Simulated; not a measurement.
# SnMn3N, LC-ωPBE: a self-consistent calculation at fixed positions

Program: an electronic-structure code (development build), plane waves with its own PAW datasets. The cell matches entry 1009050 of the Crystallography Open Database, at 1.025 times its volume per atom.

## Input

Lengths are in Å, energies in eV and positions fractional. Keys for the starting density, mixing and convergence are left out.

```yaml
crystal:
  lattice:
    - [4.09299589, 0.0, 0.0]
    - [0.0, 4.09299589, 0.0]
    - [0.0, 0.0, 4.09299589]
  atoms:
    - { symbol: Sn, position: [0.0, 0.0, 0.0], spin: 0.0 }
    - { symbol: Mn, position: [0.0, 0.5, 0.5], spin: 3.15 }
    - { symbol: Mn, position: [0.5, 0.0, 0.5], spin: 3.15 }
    - { symbol: Mn, position: [0.5, 0.5, 0.0], spin: 3.15 }
    - { symbol: "N", position: [0.5, 0.5, 0.5], spin: 0.0 }
  symmetry: { detect: false, time_reversal: true }
kpoints:
  mp_grid: { grid: [3, 3, 3], shift: [0, 0, 0] }
magnetization:
  spin_polarized: true
scf:
  occupations: { method: cold, width: 0.0132 }
hamiltonian:
  pseudopotentials: { kind: paw }
  xc: lc_wpbe
basis:
  ecutwfc: 420
```

## Result

The hybrid ran on the mesh above. Its free energy and density were then corrected to a 5×5×5 mesh, by adding the change that a PBE run showed between the two meshes.

- Free energy: -18104.4539 eV per cell, -3620.8908 eV per atom (its zero depends on the PAW datasets)
- Valence electrons: 64
- k-points at the start of the run: 14
- Spin: collinear
- Total spin moment of the cell: about 3.6 μB

Electrons near each atom are the smooth valence density's integral over a sphere (radii in Å: Sn 1.40, Mn 1.40, N 1.02). The spheres may overlap, only waves up to 11 Å⁻¹ are summed, and the values aren't ionic charges. The spin moments are the program's own, from other spheres that don't overlap.

| Atom | Electrons | Spin moment, μB |
|---|---|---|
| Sn 1 | 12.56 | -0.16 |
| Mn 2 | 14.49 | 3.63 |
| Mn 3 | 14.49 | 3.64 |
| Mn 4 | 14.54 | -3.65 |
| N 5 | 5.10 | -0.09 |

Long-wave Fourier components of the smooth valence density, as its integral over the cell times exp(-iG·r), in electrons:

| h k l | d, Å | Re | Im |
|---|---|---|---|
| 0 0 1 | 4.093 | -5.77 | 0.00 |
| 0 1 0 | 4.093 | -5.93 | 0.00 |
| 1 0 0 | 4.093 | -5.93 | 0.00 |
| 0 1 1 | 2.894 | 1.15 | 0.00 |
| 0 1 -1 | 2.894 | 1.15 | 0.00 |
| 1 0 1 | 2.894 | 1.16 | 0.00 |
| 1 0 -1 | 2.894 | 1.16 | 0.00 |
| 1 1 0 | 2.894 | 1.17 | 0.00 |
| 1 -1 0 | 2.894 | 1.17 | 0.00 |
| 1 1 1 | 2.363 | 29.9 | 0.00 |
| 1 1 -1 | 2.363 | 29.9 | 0.00 |
| 1 -1 1 | 2.363 | 29.9 | 0.00 |
| 1 -1 -1 | 2.363 | 29.9 | 0.00 |
| 0 0 2 | 2.046 | 30.5 | 0.00 |

This state isn't known to be the ground state.
